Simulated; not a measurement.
# La4Ti4O12, PBE +U: a self-consistent calculation at fixed positions

Program: an electronic-structure code (development build), plane waves with its own PAW datasets. The cell is a known structure type with other elements put in, at an estimated volume. It was generated, and needn't be a real material.

## Input

Lengths are in Å, energies in eV and positions fractional. Keys for the starting density, mixing and convergence are left out.

```yaml
crystal:
  lattice:
    - [2.80683107, 1.62052247, 4.49723623]
    - [-5.61366214, 3.24104494, 8.99447245]
    - [0.0, -3.24104596, 4.49723623]
  atoms:
    - { symbol: La, position: [0.25, 0.125, 0.25] }
    - { symbol: La, position: [0.25, 0.625, 0.25] }
    - { symbol: La, position: [0.75, 0.375, 0.75] }
    - { symbol: La, position: [0.75, 0.875, 0.75] }
    - { symbol: Ti, position: [0.0, 0.0, 0.0], spin: 1.0 }
    - { symbol: Ti, position: [0.0, 0.5, 0.0], spin: -1.0 }
    - { symbol: Ti, position: [0.5, 0.25, 0.5], spin: 1.0 }
    - { symbol: Ti, position: [0.5, 0.75, 0.5], spin: -1.0 }
    - { symbol: O, position: [0.7903, 0.35485, 0.25] }
    - { symbol: O, position: [0.7903, 0.85485, 0.25] }
    - { symbol: O, position: [0.25, 0.39515, 0.7097] }
    - { symbol: O, position: [0.25, 0.89515, 0.7097] }
    - { symbol: O, position: [0.7097, 0.125, 0.7903] }
    - { symbol: O, position: [0.7097, 0.625, 0.7903] }
    - { symbol: O, position: [0.2097, 0.14515, 0.75] }
    - { symbol: O, position: [0.2097, 0.64515, 0.75] }
    - { symbol: O, position: [0.75, 0.10485, 0.2903] }
    - { symbol: O, position: [0.75, 0.60485, 0.2903] }
    - { symbol: O, position: [0.2903, 0.375, 0.2097] }
    - { symbol: O, position: [0.2903, 0.875, 0.2097] }
kpoints:
  mp_grid: { grid: [4, 2, 4], shift: [0.0, 0.0, 0.0] }
magnetization:
  spin_polarized: true
scf:
  occupations: { method: fermi_dirac }
hamiltonian:
  pseudopotentials: { kind: paw }
  xc: pbe
  hubbard:
    projectors: all-electron-ortho-atomic
    sites: [{ species: Ti, l: d, u_eff: 1.52 }]
basis:
  ecutwfc: 420
```

## Result

- Free energy: -41836.8279 eV per cell, -2091.8414 eV per atom (its zero depends on the PAW datasets)
- Energy extrapolated to zero smearing: -41836.6904 eV per cell
- Valence electrons: 164
- k-points at the start of the run: 14
- Spin: collinear
- Total spin moment of the cell: about -2.9 μB

Electrons near each atom are the smooth valence density's integral over a sphere (radii in Å: La 1.40, Ti 1.40, O 0.95). The spheres may overlap, only waves up to 11 Å⁻¹ are summed, and the values aren't ionic charges. The spin moments are the program's own, from other spheres that don't overlap.

| Atom | Electrons | Spin moment, μB |
|---|---|---|
| La 1 | 8.16 | -0.07 |
| La 2 | 8.16 | -0.07 |
| La 3 | 8.16 | -0.07 |
| La 4 | 8.16 | -0.07 |
| Ti 5 | 11.96 | -0.42 |
| Ti 6 | 11.96 | -0.42 |
| Ti 7 | 11.96 | -0.42 |
| Ti 8 | 11.96 | -0.42 |
| O 9 | 5.74 | 0.01 |
| O 10 | 5.74 | 0.01 |
| O 11 | 5.74 | 0.01 |
| O 12 | 5.74 | 0.01 |
| O 13 | 5.74 | 0.01 |
| O 14 | 5.74 | 0.01 |
| O 15 | 5.74 | 0.01 |
| O 16 | 5.74 | 0.01 |
| O 17 | 5.74 | 0.01 |
| O 18 | 5.74 | 0.01 |
| O 19 | 5.74 | 0.01 |
| O 20 | 5.74 | 0.01 |

Long-wave Fourier components of the smooth valence density, as the integral over the cell of the density times exp(-iG·r), in electrons:

| h k l | d, Å | Re | Im |
|---|---|---|---|
| 1 0 1 | 3.944 | 30.6 | 0.00 |
| 0 2 1 | 3.944 | 30.6 | 0.00 |
| 1 2 0 | 3.944 | 30.6 | 0.00 |
| 0 2 -1 | 2.807 | 23.5 | 0.00 |
| 1 -2 0 | 2.807 | 23.5 | 0.00 |
| 1 0 -1 | 2.807 | 23.5 | 0.00 |
| 1 4 1 | 2.771 | 25.1 | 0.00 |
| 1 2 2 | 2.771 | 25.1 | 0.00 |
| 2 2 1 | 2.771 | 25.1 | 0.00 |
| 1 0 2 | 2.381 | -14.9 | 0.00 |
| 2 0 1 | 2.381 | 14.9 | 0.00 |
| 0 4 1 | 2.381 | -14.9 | 0.00 |
| 1 4 0 | 2.381 | 14.9 | 0.00 |
| 0 2 2 | 2.381 | 14.9 | 0.00 |

This state isn't known to be the ground state.
